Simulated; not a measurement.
# Rh3Gd, PBE: a self-consistent calculation at fixed positions

Program: an electronic-structure code (development build), plane waves with its own PAW datasets. The cell is a crystal's, with a point defect. It was generated, and needn't be a real material.

## Input

Lengths are in Å, energies in eV and positions fractional. Keys for the starting density, mixing and convergence are left out.

```yaml
crystal:
  lattice:
    - [4.216458, -0.077537, 0.033568]
    - [-0.077537, 4.184484, -0.02234]
    - [0.033568, -0.02234, 4.215308]
  atoms:
    - { symbol: Rh, position: [0.007278, 0.508196, 0.513737] }
    - { symbol: Rh, position: [0.482621, 0.98984, 0.499709] }
    - { symbol: Rh, position: [0.495931, 0.49899, 0.998155] }
    - { symbol: Gd, position: [0.99003, 0.008141, 0.011876] }
kpoints:
  mp_grid: { grid: [4, 4, 4], shift: [0.5, 0.5, 0.5] }
magnetization:
  spin_polarized: false
scf:
  occupations: { method: fermi_dirac }
  lower_state_search: "off"
hamiltonian:
  pseudopotentials: { kind: paw }
  xc: pbe
basis:
  ecutwfc: 420
```

## Result

- Free energy: -28535.0610 eV per cell, -7133.7653 eV per atom (its zero depends on the PAW datasets)
- Energy extrapolated to zero smearing: -28534.6149 eV per cell
- Valence electrons: 69
- k-points at the start of the run: 32
- Spin: not polarised

Electrons near each atom are the smooth valence density's integral over a sphere (radii in Å: Rh 1.40, Gd 1.40). The spheres may overlap, only waves up to 11 Å⁻¹ are summed, and the values aren't ionic charges.

| Atom | Electrons |
|---|---|
| Rh 1 | 16.05 |
| Rh 2 | 16.05 |
| Rh 3 | 16.05 |
| Gd 4 | 15.97 |

Long-wave Fourier components of the smooth valence density, as its integral over the cell times exp(-iG·r), in electrons:

| h k l | d, Å | Re | Im |
|---|---|---|---|
| 0 0 1 | 4.215 | 0.00 | 0.28 |
| 1 0 0 | 4.214 | 0.03 | -1.57 |
| 0 1 0 | 4.182 | -0.05 | 0.77 |
| 1 -1 0 | 3.025 | -0.25 | 0.85 |
| 1 0 1 | 3.003 | -0.17 | 2.08 |
| 0 1 -1 | 2.984 | -0.19 | 0.01 |
| 1 0 -1 | 2.957 | -0.35 | 1.98 |
| 0 1 1 | 2.954 | -0.36 | -3.64 |
| 1 1 0 | 2.915 | -0.01 | -0.34 |
| 1 -1 1 | 2.479 | 35.2 | 0.32 |
| 1 -1 -1 | 2.436 | 34.3 | 2.83 |
| 1 1 1 | 2.402 | 33.6 | -0.23 |
| 1 1 -1 | 2.393 | 33.6 | 2.24 |
| 0 0 2 | 2.107 | 28.5 | -2.09 |

This state isn't known to be the ground state.
